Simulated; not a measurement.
# Sb4Cu2Tb2, a composed functional: a self-consistent calculation at fixed positions

Program: an electronic-structure code (development build), plane waves with its own PAW datasets. The cell is a known structure type with other elements put in, then strained and with its atoms displaced. It was generated, and needn't be a real material.

## Input

Lengths are in Å, energies in eV and positions fractional. Keys for the starting density, mixing and convergence are left out.

```yaml
crystal:
  lattice:
    - [2.896994, 2.968253, -0.002334]
    - [2.93604, -3.006882, -0.044228]
    - [0.085323, -0.075948, -10.943835]
  atoms:
    - { symbol: Sb, position: [0.288735, 0.20636, 0.018659] }
    - { symbol: Sb, position: [0.757852, 0.795206, 0.018171] }
    - { symbol: Cu, position: [0.216923, 0.248429, 0.497135] }
    - { symbol: Cu, position: [0.73727, 0.72886, 0.512086] }
    - { symbol: Tb, position: [0.245336, 0.726616, 0.790557] }
    - { symbol: Tb, position: [0.708506, 0.229296, 0.248896] }
    - { symbol: Sb, position: [0.264165, 0.775969, 0.341148] }
    - { symbol: Sb, position: [0.730794, 0.277591, 0.625321] }
kpoints:
  mp_grid: { grid: [4, 4, 2], shift: [0.0, 0.0, 0.5] }
magnetization:
  spin_polarized: false
scf:
  occupations: { method: fermi_dirac, width: 0.023 }
  lower_state_search: standard
hamiltonian:
  pseudopotentials: { kind: paw }
  xc: { exchange: r2scan, correlation: pbe }
basis:
  ecutwfc: 500
```

## Result

- Free energy: -59160.3342 eV per cell, -7395.0418 eV per atom (its zero depends on the PAW datasets)
- Energy extrapolated to zero smearing: -59160.3275 eV per cell
- Valence electrons: 136
- k-points at the start of the run: 16
- Spin: not polarised

Electrons near each atom are the smooth valence density's integral over a sphere (radii in Å: Sb 1.40, Cu 1.40, Tb 1.40). The spheres may overlap, only waves up to 11 Å⁻¹ are summed, and the values aren't ionic charges.

| Atom | Electrons |
|---|---|
| Sb 1 | 13.29 |
| Sb 2 | 13.30 |
| Cu 3 | 18.62 |
| Cu 4 | 18.71 |
| Tb 5 | 16.66 |
| Tb 6 | 16.81 |
| Sb 7 | 13.32 |
| Sb 8 | 13.44 |

Long-wave Fourier components of the smooth valence density, as its integral over the cell times exp(-iG·r), in electrons:

| h k l | d, Å | Re | Im |
|---|---|---|---|
| 0 0 1 | 10.942 | -21.9 | -4.73 |
| 0 0 2 | 5.471 | 23.9 | -1.35 |
| 0 1 0 | 4.201 | 3.80 | -0.21 |
| 1 0 0 | 4.146 | -5.66 | 0.13 |
| 0 1 1 | 3.949 | -4.01 | -2.18 |
| 0 1 -1 | 3.894 | 19.4 | 12.5 |
| 1 0 1 | 3.879 | 5.71 | -1.09 |
| 1 0 -1 | 3.875 | -10.8 | -8.89 |
| 0 0 3 | 3.647 | -3.77 | 5.33 |
| 0 1 2 | 3.366 | -19.2 | -1.26 |
| 1 0 2 | 3.307 | 30.8 | 4.42 |
| 1 0 -2 | 3.302 | -23.9 | 1.75 |
| 0 1 -2 | 3.299 | 24.0 | -3.87 |
| 1 -1 0 | 2.987 | 5.06 | -3.67 |

This state isn't known to be the ground state.
